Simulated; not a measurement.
# SrB6, PBE: a self-consistent calculation at fixed positions

Program: an electronic-structure code (development build), plane waves with its own PAW datasets. The cell is disordered. It was generated, and needn't be a real material.

## Input

Lengths are in Å, energies in eV and positions fractional. Keys for the starting density, mixing and convergence are left out.

```yaml
crystal:
  lattice:
    - [4.069104, 0.227606, 0.158888]
    - [0.295835, 4.735356, -0.087715]
    - [0.411997, 0.25377, 4.413547]
  atoms:
    - { symbol: Sr, position: [0.371054, 0.197968, 0.487834] }
    - { symbol: B, position: [0.728915, 0.497367, 0.83237] }
    - { symbol: B, position: [0.956187, 0.797056, 0.233773] }
    - { symbol: B, position: [0.959617, 0.199571, 0.074446] }
    - { symbol: B, position: [0.654826, 0.963191, 0.946142] }
    - { symbol: B, position: [0.241559, 0.51241, 0.981701] }
    - { symbol: B, position: [0.49841, 0.692246, 0.244926] }
kpoints:
  mp_grid: { grid: [5, 4, 4], shift: [0.5, 0.5, 0.0] }
magnetization:
  spin_polarized: false
scf:
  occupations: { method: fermi_dirac }
  lower_state_search: "off"
hamiltonian:
  pseudopotentials: { kind: paw }
  xc: pbe
basis:
  ecutwfc: 420
```

## Result

- Free energy: -4471.6613 eV per cell, -638.8088 eV per atom (its zero depends on the PAW datasets)
- Energy extrapolated to zero smearing: -4471.6203 eV per cell
- Valence electrons: 28
- k-points at the start of the run: 40
- Spin: not polarised

Electrons near each atom are the smooth valence density's integral over a sphere (radii in Å: Sr 1.40, B 1.15). The spheres may overlap, only waves up to 11 Å⁻¹ are summed, and the values aren't ionic charges.

| Atom | Electrons |
|---|---|
| Sr 1 | 8.32 |
| B 2 | 2.47 |
| B 3 | 2.60 |
| B 4 | 2.73 |
| B 5 | 2.65 |
| B 6 | 2.69 |
| B 7 | 2.71 |

Long-wave Fourier components of the smooth valence density, as its integral over the cell times exp(-iG·r), in electrons:

| h k l | d, Å | Re | Im |
|---|---|---|---|
| 0 1 0 | 4.711 | 0.61 | -4.02 |
| 0 0 1 | 4.398 | 0.37 | -2.82 |
| 1 0 0 | 4.016 | -3.83 | -2.04 |
| 0 1 1 | 3.262 | -0.34 | 2.88 |
| 1 1 0 | 3.241 | -4.09 | 2.02 |
| 1 0 1 | 3.179 | 2.77 | 3.55 |
| 0 1 -1 | 3.169 | -3.51 | 5.18 |
| 1 -1 0 | 2.900 | 2.85 | -1.34 |
| 1 0 -1 | 2.790 | 4.36 | 4.22 |
| 1 1 1 | 2.781 | 3.91 | -1.72 |
| 1 -1 1 | 2.510 | -1.29 | 4.26 |
| 1 1 -1 | 2.466 | 2.94 | -0.70 |
| 0 2 0 | 2.355 | -2.20 | -2.16 |
| 1 -1 -1 | 2.340 | -2.34 | 5.43 |

This state isn't known to be the ground state.
